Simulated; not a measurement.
# Ge4CoHo, PBE: a self-consistent calculation at fixed positions

Program: an electronic-structure code (development build), plane waves with its own PAW datasets. The cell is a crystal's, with a point defect. It was generated, and needn't be a real material.

## Input

Lengths are in Å, energies in eV and positions fractional. Keys for the starting density, mixing and convergence are left out.

```yaml
crystal:
  lattice:
    - [4.306506, -0.07642, -0.017238]
    - [-0.07642, 4.223244, -0.049682]
    - [-0.028095, -0.080975, 6.952526]
  atoms:
    - { symbol: Ge, position: [0.982483, 0.489811, 0.301376] }
    - { symbol: Ge, position: [0.539627, 0.007617, 0.299117] }
    - { symbol: Ge, position: [0.022281, 0.529186, 0.710963] }
    - { symbol: Ge, position: [0.476033, 0.011042, 0.695981] }
    - { symbol: Co, position: [0.005366, 0.993882, 0.489287] }
    - { symbol: Ho, position: [0.008462, 0.01408, 0.989776] }
kpoints:
  mp_grid: { grid: [4, 4, 3], shift: [0.5, 0.5, 0.5] }
magnetization:
  spin_polarized: false
scf:
  occupations: { method: fermi_dirac }
  lower_state_search: "off"
hamiltonian:
  pseudopotentials: { kind: paw }
  xc: pbe
basis:
  ecutwfc: 420
```

## Result

- Free energy: -33624.4882 eV per cell, -5604.0814 eV per atom (its zero depends on the PAW datasets)
- Energy extrapolated to zero smearing: -33624.1407 eV per cell
- Valence electrons: 94
- k-points at the start of the run: 24
- Spin: not polarised

Electrons near each atom are the smooth valence density's integral over a sphere (radii in Å: Ge 1.40, Co 1.39, Ho 1.40). The spheres may overlap, only waves up to 11 Å⁻¹ are summed, and the values aren't ionic charges.

| Atom | Electrons |
|---|---|
| Ge 1 | 12.88 |
| Ge 2 | 12.88 |
| Ge 3 | 12.85 |
| Ge 4 | 12.86 |
| Co 5 | 16.89 |
| Ho 6 | 18.97 |

Long-wave Fourier components of the smooth valence density, as its integral over the cell times exp(-iG·r), in electrons:

| h k l | d, Å | Re | Im |
|---|---|---|---|
| 0 0 1 | 6.951 | -12.3 | 0.30 |
| 1 0 0 | 4.304 | 31.3 | -0.61 |
| 0 1 0 | 4.220 | 30.9 | -0.87 |
| 1 0 -1 | 3.674 | -4.46 | -0.77 |
| 0 1 -1 | 3.646 | 2.72 | -1.59 |
| 1 0 1 | 3.645 | 8.71 | -0.47 |
| 0 1 1 | 3.570 | -1.74 | -1.87 |
| 0 0 2 | 3.475 | -6.02 | 4.59 |
| 1 -1 0 | 3.069 | -12.1 | -1.49 |
| 1 1 0 | 2.961 | -11.3 | 1.57 |
| 1 -1 1 | 2.819 | 15.3 | 1.63 |
| 1 -1 -1 | 2.796 | 8.03 | 1.73 |
| 1 1 -1 | 2.746 | 12.2 | -2.51 |
| 1 0 -2 | 2.716 | 26.4 | -6.49 |

This state isn't known to be the ground state.
